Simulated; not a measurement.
# Ba2BiHoO6, PBE: a self-consistent calculation at fixed positions

Program: an electronic-structure code (development build), plane waves with its own PAW datasets. The cell is a known structure type with other elements put in, at an estimated volume. It was generated, and needn't be a real material.

## Input

Lengths are in Å, energies in eV and positions fractional. Keys for the starting density, mixing and convergence are left out.

```yaml
crystal:
  lattice:
    - [0.0, 4.40382, 4.40382]
    - [4.40382, 0.0, 4.40382]
    - [4.40382, 4.40382, 0.0]
  atoms:
    - { symbol: Ba, position: [0.25, 0.25, 0.25] }
    - { symbol: Ba, position: [0.75, 0.75, 0.75] }
    - { symbol: Bi, position: [0.5, 0.5, 0.5] }
    - { symbol: Ho, position: [0.0, 0.0, 0.0] }
    - { symbol: O, position: [0.75, 0.25, 0.25] }
    - { symbol: O, position: [0.25, 0.75, 0.25] }
    - { symbol: O, position: [0.25, 0.75, 0.75] }
    - { symbol: O, position: [0.75, 0.25, 0.75] }
    - { symbol: O, position: [0.25, 0.25, 0.75] }
    - { symbol: O, position: [0.75, 0.75, 0.25] }
kpoints:
  mp_grid: { grid: [4, 4, 4], shift: [0.0, 0.0, 0.0] }
magnetization:
  spin_polarized: false
scf:
  occupations: { method: fermi_dirac, width: 0.0566 }
  lower_state_search: "off"
hamiltonian:
  pseudopotentials: { kind: paw }
  xc: pbe
basis:
  ecutwfc: 420
```

## Result

- Free energy: -39024.8434 eV per cell, -3902.4843 eV per atom (its zero depends on the PAW datasets)
- Energy extrapolated to zero smearing: -39024.6843 eV per cell
- Valence electrons: 92
- k-points at the start of the run: 8
- Spin: not polarised

Electrons near each atom are the smooth valence density's integral over a sphere (radii in Å: Ba 1.40, Bi 1.40, Ho 1.40, O 0.95). The spheres may overlap, only waves up to 11 Å⁻¹ are summed, and the values aren't ionic charges.

| Atom | Electrons |
|---|---|
| Ba 1 | 7.30 |
| Ba 2 | 7.30 |
| Bi 3 | 12.88 |
| Ho 4 | 19.23 |
| O 5 | 5.60 |
| O 6 | 5.60 |
| O 7 | 5.60 |
| O 8 | 5.60 |
| O 9 | 5.60 |
| O 10 | 5.60 |

Long-wave Fourier components of the smooth valence density, as the integral over the cell of the density times exp(-iG·r), in electrons:

| h k l | d, Å | Re | Im |
|---|---|---|---|
| 0 0 1 | 5.085 | 6.02 | 0.00 |
| 0 1 0 | 5.085 | 6.02 | 0.00 |
| 1 0 0 | 5.085 | 6.02 | 0.00 |
| 1 1 1 | 5.085 | 6.02 | 0.00 |
| 0 1 1 | 4.404 | 26.4 | 0.00 |
| 1 0 1 | 4.404 | 26.4 | 0.00 |
| 1 1 0 | 4.404 | 26.4 | 0.00 |
| 0 1 -1 | 3.114 | 19.9 | 0.00 |
| 1 0 -1 | 3.114 | 19.9 | 0.00 |
| 1 1 2 | 3.114 | 19.9 | 0.00 |
| 1 2 1 | 3.114 | 19.9 | 0.00 |
| 1 -1 0 | 3.114 | 19.9 | 0.00 |
| 2 1 1 | 3.114 | 19.9 | 0.00 |
| 1 2 2 | 2.656 | 5.53 | 0.00 |

This state isn't known to be the ground state. Spin polarisation was switched off, and a magnetic state may lie much lower.
